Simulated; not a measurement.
# Cs2PdBe4, PBE: a self-consistent calculation at fixed positions

Program: an electronic-structure code (development build), plane waves with its own PAW datasets. The cell is a known structure type with other elements put in, then strained and with its atoms displaced. It was generated, and needn't be a real material.

## Input

Lengths are in Å, energies in eV and positions fractional. Keys for the starting density, mixing and convergence are left out.

```yaml
crystal:
  lattice:
    - [6.48345, 0.014368, 0.06681]
    - [0.014368, 6.615725, 0.02668]
    - [0.042155, 0.016835, 4.138017]
  atoms:
    - { symbol: Cs, position: [0.002976, 0.507817, 0.506984] }
    - { symbol: Cs, position: [0.506688, 0.990905, 0.475724] }
    - { symbol: Pd, position: [0.996496, 0.985928, 0.000108] }
    - { symbol: Be, position: [0.212041, 0.225019, 0.953821] }
    - { symbol: Be, position: [0.784411, 0.221913, 0.028443] }
    - { symbol: Be, position: [0.807861, 0.771172, 0.048581] }
    - { symbol: Be, position: [0.225413, 0.787881, 0.003296] }
kpoints:
  mp_grid: { grid: [3, 3, 4], shift: [0.0, 0.5, 0.5] }
magnetization:
  spin_polarized: false
scf:
  occupations: { method: fermi_dirac }
  lower_state_search: "off"
hamiltonian:
  pseudopotentials: { kind: paw }
  xc: pbe
basis:
  ecutwfc: 420
```

## Result

- Free energy: -18675.5114 eV per cell, -2667.9302 eV per atom (its zero depends on the PAW datasets)
- Energy extrapolated to zero smearing: -18675.4695 eV per cell
- Valence electrons: 44
- k-points at the start of the run: 18
- Spin: not polarised

Electrons near each atom are the smooth valence density's integral over a sphere (radii in Å: Cs 1.40, Pd 1.40, Be 1.31). The spheres may overlap, only waves up to 11 Å⁻¹ are summed, and the values aren't ionic charges.

| Atom | Electrons |
|---|---|
| Cs 1 | 6.75 |
| Cs 2 | 6.75 |
| Pd 3 | 17.78 |
| Be 4 | 1.65 |
| Be 5 | 1.72 |
| Be 6 | 2.30 |
| Be 7 | 1.97 |

Long-wave Fourier components of the smooth valence density, as its integral over the cell times exp(-iG·r), in electrons:

| h k l | d, Å | Re | Im |
|---|---|---|---|
| 0 1 0 | 6.615 | 17.4 | 2.19 |
| 1 0 0 | 6.482 | 17.8 | 0.46 |
| 1 1 0 | 4.640 | 4.31 | 1.93 |
| 1 -1 0 | 4.620 | 4.34 | -0.81 |
| 0 0 1 | 4.137 | 8.58 | -0.73 |
| 0 1 1 | 3.521 | 13.8 | -0.01 |
| 1 0 1 | 3.520 | 14.1 | 0.84 |
| 0 1 -1 | 3.495 | 13.0 | 1.60 |
| 1 0 -1 | 3.456 | 12.9 | -0.47 |
| 0 2 0 | 3.308 | 17.2 | 2.37 |
| 2 0 0 | 3.241 | 17.2 | 0.33 |
| 1 1 1 | 3.120 | 18.6 | 1.40 |
| 1 -1 1 | 3.096 | 18.3 | -0.72 |
| 1 -1 -1 | 3.068 | 18.0 | -1.49 |

This state isn't known to be the ground state.
